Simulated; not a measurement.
# Fe4N2, r2SCAN +U: a self-consistent calculation at fixed positions

Program: an electronic-structure code (development build), plane waves with its own PAW datasets. The cell is a known structure type with other elements put in, then strained and with its atoms displaced. It was generated, and needn't be a real material.

## Input

Lengths are in Å, energies in eV and positions fractional. Keys for the starting density, mixing and convergence are left out.

```yaml
crystal:
  lattice:
    - [2.898851, -0.000731, -0.041046]
    - [-0.001179, 4.383362, -0.038214]
    - [-0.06249, -0.036046, 4.407783]
  atoms:
    - { symbol: Fe, position: [0.996845, 0.315438, 0.256662], spin: 4.0 }
    - { symbol: Fe, position: [0.470958, 0.161578, 0.754068], spin: -4.0 }
    - { symbol: Fe, position: [0.985424, 0.693815, 0.737865], spin: 4.0 }
    - { symbol: Fe, position: [0.483349, 0.803493, 0.251807], spin: -4.0 }
    - { symbol: "N", position: [0.025591, 0.008317, 0.000649] }
    - { symbol: "N", position: [0.518622, 0.479495, 0.501941] }
kpoints:
  mp_grid: { grid: [6, 4, 4], shift: [0.5, 0.5, 0.0] }
magnetization:
  spin_polarized: true
scf:
  occupations: { method: fermi_dirac }
hamiltonian:
  pseudopotentials: { kind: paw }
  xc: r2scan
  hubbard:
    projectors: all-electron-ortho-atomic
    sites: [{ species: Fe, l: d, u_eff: 3.37 }]
basis:
  ecutwfc: 500
```

## Result

- Free energy: -18704.1340 eV per cell, -3117.3557 eV per atom (its zero depends on the PAW datasets)
- Energy extrapolated to zero smearing: -18704.1172 eV per cell
- Valence electrons: 74
- k-points at the start of the run: 48
- Spin: collinear
- Total spin moment of the cell: about 0.0 μB

Electrons near each atom are the smooth valence density's integral over a sphere (radii in Å: Fe 1.40, N 1.02). The spheres may overlap, only waves up to 11 Å⁻¹ are summed, and the values aren't ionic charges. The spin moments are the program's own, from other spheres that don't overlap.

| Atom | Electrons | Spin moment, μB |
|---|---|---|
| Fe 1 | 16.77 | 2.63 |
| Fe 2 | 16.69 | -2.70 |
| Fe 3 | 16.58 | 2.63 |
| Fe 4 | 16.46 | -2.67 |
| N 5 | 5.44 | -0.08 |
| N 6 | 5.38 | 0.09 |

Long-wave Fourier components of the smooth valence density, as the integral over the cell of the density times exp(-iG·r), in electrons:

| h k l | d, Å | Re | Im |
|---|---|---|---|
| 0 0 1 | 4.406 | -1.41 | 0.00 |
| 0 1 0 | 4.383 | 1.54 | 0.85 |
| 0 1 -1 | 3.134 | 8.13 | -3.42 |
| 0 1 1 | 3.081 | 6.68 | 2.37 |
| 1 0 0 | 2.898 | 0.18 | -2.12 |
| 1 0 -1 | 2.453 | 4.27 | -0.87 |
| 1 -1 0 | 2.418 | -9.00 | -1.84 |
| 1 1 0 | 2.416 | -11.4 | -3.10 |
| 1 0 1 | 2.390 | 4.21 | -0.93 |
| 0 0 2 | 2.203 | -31.6 | -0.03 |
| 0 2 0 | 2.192 | -19.6 | -1.35 |
| 1 1 -1 | 2.149 | 32.1 | 3.90 |
| 1 -1 -1 | 2.133 | -32.8 | -1.68 |
| 1 -1 1 | 2.107 | 33.1 | 2.31 |

This state isn't known to be the ground state.
